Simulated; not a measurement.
# K2Sn2Sb2, a composed functional: a self-consistent calculation at fixed positions

Program: an electronic-structure code (development build), plane waves with its own PAW datasets. The cell is strained, with displaced atoms. It was generated, and needn't be a real material.

## Input

Lengths are in Å, energies in eV and positions fractional. Keys for the starting density, mixing and convergence are left out.

```yaml
crystal:
  lattice:
    - [2.195896, 3.751759, -0.001218]
    - [-2.268053, 3.793419, -0.015567]
    - [0.043345, -0.029276, 13.415948]
  atoms:
    - { symbol: K, position: [0.316679, 0.334696, 0.698721] }
    - { symbol: K, position: [0.657591, 0.67193, 0.203362] }
    - { symbol: Sn, position: [0.993617, 0.992189, 0.003609] }
    - { symbol: Sn, position: [0.995141, 0.998562, 0.499058] }
    - { symbol: Sb, position: [0.340135, 0.335584, 0.396663] }
    - { symbol: Sb, position: [0.664107, 0.658809, 0.897544] }
kpoints:
  mp_grid: { grid: [3, 3, 1], shift: [0, 0, 0] }
magnetization:
  spin_polarized: false
scf:
  occupations: { method: cold, width: 0.0778 }
hamiltonian:
  pseudopotentials: { kind: paw }
  xc:
    exchange: hjs_pbesol
    correlation: pbesol
    exx: { coeff: 0.171, omega: 0.166 }
basis:
  ecutwfc: 420
```

## Result

The hybrid ran on the mesh above. Its free energy and density were then corrected to a 5×5×2 mesh, by adding the change that a PBEsol run showed between the two meshes.

- Free energy: -27827.2156 eV per cell, -4637.8693 eV per atom (its zero depends on the PAW datasets)
- Valence electrons: 76
- k-points at the start of the run: 5
- Spin: not polarised

Electrons near each atom are the smooth valence density's integral over a sphere (radii in Å: K 1.40, Sn 1.40, Sb 1.40). The spheres may overlap, only waves up to 11 Å⁻¹ are summed, and the values aren't ionic charges.

| Atom | Electrons |
|---|---|
| K 1 | 7.82 |
| K 2 | 7.82 |
| Sn 3 | 12.19 |
| Sn 4 | 12.21 |
| Sb 5 | 13.14 |
| Sb 6 | 13.12 |

Long-wave Fourier components of the smooth valence density, as its integral over the cell times exp(-iG·r), in electrons:

| h k l | d, Å | Re | Im |
|---|---|---|---|
| 0 0 1 | 13.416 | -0.18 | -0.53 |
| 0 0 2 | 6.708 | 19.4 | 16.3 |
| 0 0 3 | 4.472 | 0.49 | -0.36 |
| 0 1 0 | 3.873 | 2.50 | 0.48 |
| 1 0 0 | 3.810 | 2.66 | 0.36 |
| 1 1 0 | 3.772 | 3.65 | 0.81 |
| 0 1 -1 | 3.729 | 0.72 | 18.4 |
| 0 1 1 | 3.714 | -0.99 | 17.1 |
| 1 0 1 | 3.668 | -0.84 | 18.0 |
| 1 0 -1 | 3.662 | 0.81 | 16.6 |
| 1 1 -1 | 3.635 | -1.43 | -16.5 |
| 1 1 1 | 3.627 | 1.99 | -17.9 |
| 0 1 -2 | 3.366 | 19.4 | 7.49 |
| 0 0 4 | 3.354 | 4.85 | 19.6 |

This state isn't known to be the ground state.
